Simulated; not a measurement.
# La2B12, r2SCAN: a self-consistent calculation at fixed positions

Program: an electronic-structure code (development build), plane waves with its own PAW datasets. The cell is strained, with displaced atoms. It was generated, and needn't be a real material.

## Input

Lengths are in Å, energies in eV and positions fractional. Keys for the starting density, mixing and convergence are left out.

```yaml
crystal:
  lattice:
    - [8.448941, 0.102317, 0.019765]
    - [0.051159, 4.195408, 0.021295]
    - [0.009882, 0.021295, 4.277137]
  atoms:
    - { symbol: La, position: [0.001975, 0.005584, 0.013642] }
    - { symbol: La, position: [0.506731, 0.992958, 0.995472] }
    - { symbol: B, position: [0.0996, 0.504626, 0.514203] }
    - { symbol: B, position: [0.606339, 0.499098, 0.502927] }
    - { symbol: B, position: [0.254439, 0.194108, 0.47989] }
    - { symbol: B, position: [0.746607, 0.204378, 0.503473] }
    - { symbol: B, position: [0.399564, 0.502854, 0.503008] }
    - { symbol: B, position: [0.893377, 0.489774, 0.496714] }
    - { symbol: B, position: [0.241421, 0.802059, 0.492878] }
    - { symbol: B, position: [0.750739, 0.801071, 0.487334] }
    - { symbol: B, position: [0.251015, 0.502439, 0.192486] }
    - { symbol: B, position: [0.745879, 0.495438, 0.188209] }
    - { symbol: B, position: [0.250966, 0.49478, 0.798349] }
    - { symbol: B, position: [0.747725, 0.507407, 0.813145] }
kpoints:
  mp_grid: { grid: [2, 4, 4], shift: [0.0, 0.0, 0.0] }
magnetization:
  spin_polarized: false
scf:
  occupations: { method: fermi_dirac }
  lower_state_search: "off"
hamiltonian:
  pseudopotentials: { kind: paw }
  xc: r2scan
basis:
  ecutwfc: 500
```

## Result

- Free energy: -14415.9684 eV per cell, -1029.7120 eV per atom (its zero depends on the PAW datasets)
- Energy extrapolated to zero smearing: -14415.9246 eV per cell
- Valence electrons: 58
- k-points at the start of the run: 20
- Spin: not polarised

Electrons near each atom are the smooth valence density's integral over a sphere (radii in Å: La 1.40, B 1.15). The spheres may overlap, only waves up to 11 Å⁻¹ are summed, and the values aren't ionic charges.

| Atom | Electrons |
|---|---|
| La 1 | 8.14 |
| La 2 | 8.14 |
| B 3 | 3.38 |
| B 4 | 3.52 |
| B 5 | 3.43 |
| B 6 | 3.53 |
| B 7 | 3.36 |
| B 8 | 3.44 |
| B 9 | 3.48 |
| B 10 | 3.44 |
| B 11 | 3.39 |
| B 12 | 3.50 |
| B 13 | 3.42 |
| B 14 | 3.45 |

Long-wave Fourier components of the smooth valence density, as its integral over the cell times exp(-iG·r), in electrons:

| h k l | d, Å | Re | Im |
|---|---|---|---|
| 1 0 0 | 8.447 | -0.11 | 0.47 |
| 0 0 1 | 4.277 | -1.07 | -0.60 |
| 2 0 0 | 4.223 | -1.77 | -0.98 |
| 0 1 0 | 4.194 | -1.39 | 0.00 |
| 1 0 1 | 3.823 | -0.14 | -0.35 |
| 1 0 -1 | 3.809 | 0.00 | 0.82 |
| 1 1 0 | 3.793 | 0.20 | -0.41 |
| 1 -1 0 | 3.721 | 0.03 | 0.24 |
| 2 1 0 | 3.013 | 10.5 | -0.36 |
| 2 0 1 | 3.012 | 10.1 | -0.22 |
| 0 1 1 | 3.010 | 9.67 | -0.46 |
| 2 0 -1 | 2.998 | 9.75 | -0.49 |
| 0 1 -1 | 2.980 | 9.54 | 0.60 |
| 2 -1 0 | 2.941 | 9.49 | -0.42 |

This state isn't known to be the ground state.
